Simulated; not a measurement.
# Fe2Se2F2C4La2B4, BLYP: a self-consistent calculation at fixed positions

Program: an electronic-structure code (development build), plane waves with its own PAW datasets. The cell is a stack of two films. It was generated, and needn't be a real material.

## Input

Lengths are in Å, energies in eV and positions fractional. Keys for the starting density, mixing and convergence are left out.

```yaml
crystal:
  lattice:
    - [3.710664, -0.0971, -0.010051]
    - [0.063094, -3.897344, 0.0553]
    - [-0.039808, -0.218684, 15.37223]
  atoms:
    - { symbol: Fe, position: [0.505324, 0.083545, 0.121497] }
    - { symbol: Fe, position: [0.996348, 0.569767, 0.298781] }
    - { symbol: Se, position: [0.020096, 0.575262, 0.042895] }
    - { symbol: Se, position: [0.487646, 0.07005, 0.379384] }
    - { symbol: F, position: [0.001321, 0.041694, 0.218827] }
    - { symbol: F, position: [0.514442, 0.54807, 0.208991] }
    - { symbol: C, position: [0.7869, 0.781146, 0.900549] }
    - { symbol: C, position: [0.147715, 0.177139, 0.643839] }
    - { symbol: C, position: [0.828992, 0.438872, 0.887858] }
    - { symbol: C, position: [0.480027, 0.158267, 0.631764] }
    - { symbol: La, position: [0.341965, 0.672187, 0.771893] }
    - { symbol: La, position: [0.305596, 0.663885, 0.510632] }
    - { symbol: B, position: [0.525353, 0.115152, 0.906572] }
    - { symbol: B, position: [0.890855, 0.858623, 0.634001] }
    - { symbol: B, position: [0.09478, 0.131993, 0.896375] }
    - { symbol: B, position: [0.83908, 0.419567, 0.635838] }
kpoints:
  mp_grid: { grid: [5, 5, 2], shift: [0.5, 0.0, 0.0] }
magnetization:
  spin_polarized: false
scf:
  occupations: { method: fermi_dirac }
  lower_state_search: "off"
hamiltonian:
  pseudopotentials: { kind: paw }
  xc: blyp
basis:
  ecutwfc: 420
```

## Result

- Free energy: -35722.6332 eV per cell, -2232.6646 eV per atom (its zero depends on the PAW datasets)
- Energy extrapolated to zero smearing: -35722.3002 eV per cell
- Valence electrons: 128
- k-points at the start of the run: 26
- Spin: not polarised

Electrons near each atom are the smooth valence density's integral over a sphere (radii in Å: Fe 1.40, Se 1.40, F 0.96, C 1.06, La 1.40, B 1.15). The spheres may overlap, only waves up to 11 Å⁻¹ are summed, and the values aren't ionic charges.

| Atom | Electrons |
|---|---|
| Fe 1 | 14.86 |
| Fe 2 | 14.95 |
| Se 3 | 14.76 |
| Se 4 | 15.07 |
| F 5 | 6.64 |
| F 6 | 6.64 |
| C 7 | 4.39 |
| C 8 | 4.94 |
| C 9 | 4.52 |
| C 10 | 4.56 |
| La 11 | 8.34 |
| La 12 | 8.41 |
| B 13 | 3.40 |
| B 14 | 3.31 |
| B 15 | 3.49 |
| B 16 | 3.68 |

Long-wave Fourier components of the smooth valence density, as its integral over the cell times exp(-iG·r), in electrons:

| h k l | d, Å | Re | Im |
|---|---|---|---|
| 0 0 1 | 15.367 | 6.44 | -24.8 |
| 0 0 2 | 7.684 | -8.22 | -4.14 |
| 0 0 3 | 5.122 | 7.51 | -1.45 |
| 0 1 0 | 3.893 | -2.93 | 4.32 |
| 0 0 4 | 3.842 | -14.5 | -10.2 |
| 0 1 1 | 3.800 | -8.63 | -1.34 |
| 0 1 -1 | 3.748 | -3.64 | 3.67 |
| 1 0 0 | 3.709 | -2.05 | -6.51 |
| 1 0 -1 | 3.610 | 7.11 | 6.17 |
| 1 0 1 | 3.600 | 11.1 | 8.11 |
| 0 1 2 | 3.514 | -4.24 | -1.96 |
| 0 1 -2 | 3.433 | 5.68 | 2.66 |
| 1 0 -2 | 3.348 | 1.68 | -3.38 |
| 1 0 2 | 3.332 | -3.75 | 0.63 |

This state isn't known to be the ground state.
